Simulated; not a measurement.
# PrFH3, BLYP: a self-consistent calculation at fixed positions

Program: an electronic-structure code (development build), plane waves with its own PAW datasets. The system is an isolated atom, molecule or cluster in a periodic box.

## Input

Lengths are in Å, energies in eV and positions fractional. Keys for the starting density, mixing and convergence are left out.

```yaml
crystal:
  lattice:
    - [11.498122, 0.0, 0.0]
    - [0.0, 11.498122, 0.0]
    - [0.0, 0.0, 11.498122]
  atoms:
    - { symbol: Pr, position: [0.5, 0.5, 0.5] }
    - { symbol: F, position: [0.628677374, 0.628677374, 0.628677374] }
    - { symbol: H, position: [0.608748269, 0.391251731, 0.391251731] }
    - { symbol: H, position: [0.391251731, 0.608748269, 0.391251731] }
    - { symbol: H, position: [0.391251731, 0.391251731, 0.608748269] }
  symmetry: { detect: false, time_reversal: true }
kpoints:
  mp_grid: { grid: [1, 1, 1], shift: [0.0, 0.0, 0.0] }
magnetization:
  spin_polarized: false
scf:
  occupations: { method: fermi_dirac }
  lower_state_search: "off"
hamiltonian:
  pseudopotentials: { kind: paw }
  xc: blyp
basis:
  ecutwfc: 420
```

## Result

- Free energy: -7810.2683 eV per cell, -1562.0537 eV per atom (its zero depends on the PAW datasets)
- Energy extrapolated to zero smearing: -7810.0814 eV per cell
- Valence electrons: 23
- k-points at the start of the run: 1
- Spin: not polarised

Electrons near each atom are the smooth valence density's integral over a sphere (radii in Å: Pr 1.40, F 0.96, H 0.66). The spheres may overlap, only waves up to 11 Å⁻¹ are summed, and the values aren't ionic charges.

| Atom | Electrons |
|---|---|
| Pr 1 | 10.21 |
| F 2 | 6.56 |
| H 3 | 0.61 |
| H 4 | 0.61 |
| H 5 | 0.61 |

Long-wave Fourier components of the smooth valence density, as its integral over the cell times exp(-iG·r), in electrons:

| h k l | d, Å | Re | Im |
|---|---|---|---|
| 0 0 1 | 11.498 | -19.0 | 4.53 |
| 0 1 0 | 11.498 | -19.0 | 4.53 |
| 1 0 0 | 11.498 | -19.0 | 4.53 |
| 0 1 1 | 8.130 | 12.7 | -6.00 |
| 0 1 -1 | 8.130 | 19.3 | 0.00 |
| 1 0 1 | 8.130 | 12.7 | -6.00 |
| 1 0 -1 | 8.130 | 19.3 | 0.00 |
| 1 1 0 | 8.130 | 12.7 | -6.00 |
| 1 -1 0 | 8.130 | 19.3 | 0.00 |
| 1 1 1 | 6.638 | -7.26 | 2.40 |
| 1 1 -1 | 6.638 | -16.0 | 5.51 |
| 1 -1 1 | 6.638 | -16.0 | 5.51 |
| 1 -1 -1 | 6.638 | -16.0 | -5.51 |
| 0 0 2 | 5.749 | 9.79 | -5.76 |

This state isn't known to be the ground state.
